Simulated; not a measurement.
# O6CoReSr2, r2SCAN: a self-consistent calculation at fixed positions

Program: an electronic-structure code (development build), plane waves with its own PAW datasets. The cell is strained, with displaced atoms. It was generated, and needn't be a real material.

## Input

Lengths are in Å, energies in eV and positions fractional. Keys for the starting density, mixing and convergence are left out.

```yaml
crystal:
  lattice:
    - [0.028958, 5.593422, -0.086359]
    - [5.625833, 0.028958, -0.044545]
    - [2.85923, 2.872908, -4.049299]
  atoms:
    - { symbol: O, position: [0.252674, 0.301397, 0.988891] }
    - { symbol: O, position: [0.281641, 0.776252, 0.009185] }
    - { symbol: O, position: [0.759454, 0.711388, 0.005225] }
    - { symbol: O, position: [0.705658, 0.192952, 0.013673] }
    - { symbol: Co, position: [0.006678, 0.003148, 0.982097] }
    - { symbol: Re, position: [0.495605, 0.514426, 0.991975] }
    - { symbol: Sr, position: [0.750659, 0.242453, 0.516344] }
    - { symbol: Sr, position: [0.254119, 0.757331, 0.482218] }
    - { symbol: O, position: [0.26027, 0.252769, 0.481389] }
    - { symbol: O, position: [0.746416, 0.739962, 0.521703] }
kpoints:
  mp_grid: { grid: [4, 4, 5], shift: [0.5, 0.5, 0.0] }
magnetization:
  spin_polarized: false
scf:
  occupations: { method: fermi_dirac }
  lower_state_search: "off"
hamiltonian:
  pseudopotentials: { kind: paw }
  xc: r2scan
basis:
  ecutwfc: 500
```

## Result

- Free energy: -26540.0923 eV per cell, -2654.0092 eV per atom (its zero depends on the PAW datasets)
- Energy extrapolated to zero smearing: -26539.9703 eV per cell
- Valence electrons: 88
- k-points at the start of the run: 40
- Spin: not polarised

Electrons near each atom are the smooth valence density's integral over a sphere (radii in Å: O 0.95, Co 1.39, Re 1.40, Sr 1.40). The spheres may overlap, only waves up to 11 Å⁻¹ are summed, and the values aren't ionic charges.

| Atom | Electrons |
|---|---|
| O 1 | 5.79 |
| O 2 | 5.78 |
| O 3 | 5.76 |
| O 4 | 5.71 |
| Co 5 | 16.78 |
| Re 6 | 14.72 |
| Sr 7 | 8.02 |
| Sr 8 | 8.03 |
| O 9 | 5.75 |
| O 10 | 5.77 |

Long-wave Fourier components of the smooth valence density, as its integral over the cell times exp(-iG·r), in electrons:

| h k l | d, Å | Re | Im |
|---|---|---|---|
| 1 0 1 | 4.644 | -0.30 | 0.38 |
| 0 1 1 | 4.629 | 3.58 | 1.87 |
| 0 1 0 | 4.561 | 3.63 | 1.02 |
| 1 0 0 | 4.511 | 0.67 | -0.96 |
| 1 1 1 | 3.985 | 21.3 | 1.84 |
| 0 0 1 | 3.982 | 22.3 | 1.57 |
| 1 -1 0 | 3.946 | 21.5 | 1.22 |
| 1 1 2 | 2.865 | 18.8 | 2.71 |
| 1 -1 1 | 2.818 | 18.8 | 4.04 |
| 0 2 1 | 2.812 | 21.6 | -0.21 |
| 2 0 1 | 2.796 | 20.2 | 0.90 |
| 1 -1 -1 | 2.788 | 18.9 | -1.26 |
| 1 1 0 | 2.772 | 18.3 | 0.34 |
| 1 0 2 | 2.427 | 7.08 | 1.27 |

This state isn't known to be the ground state.
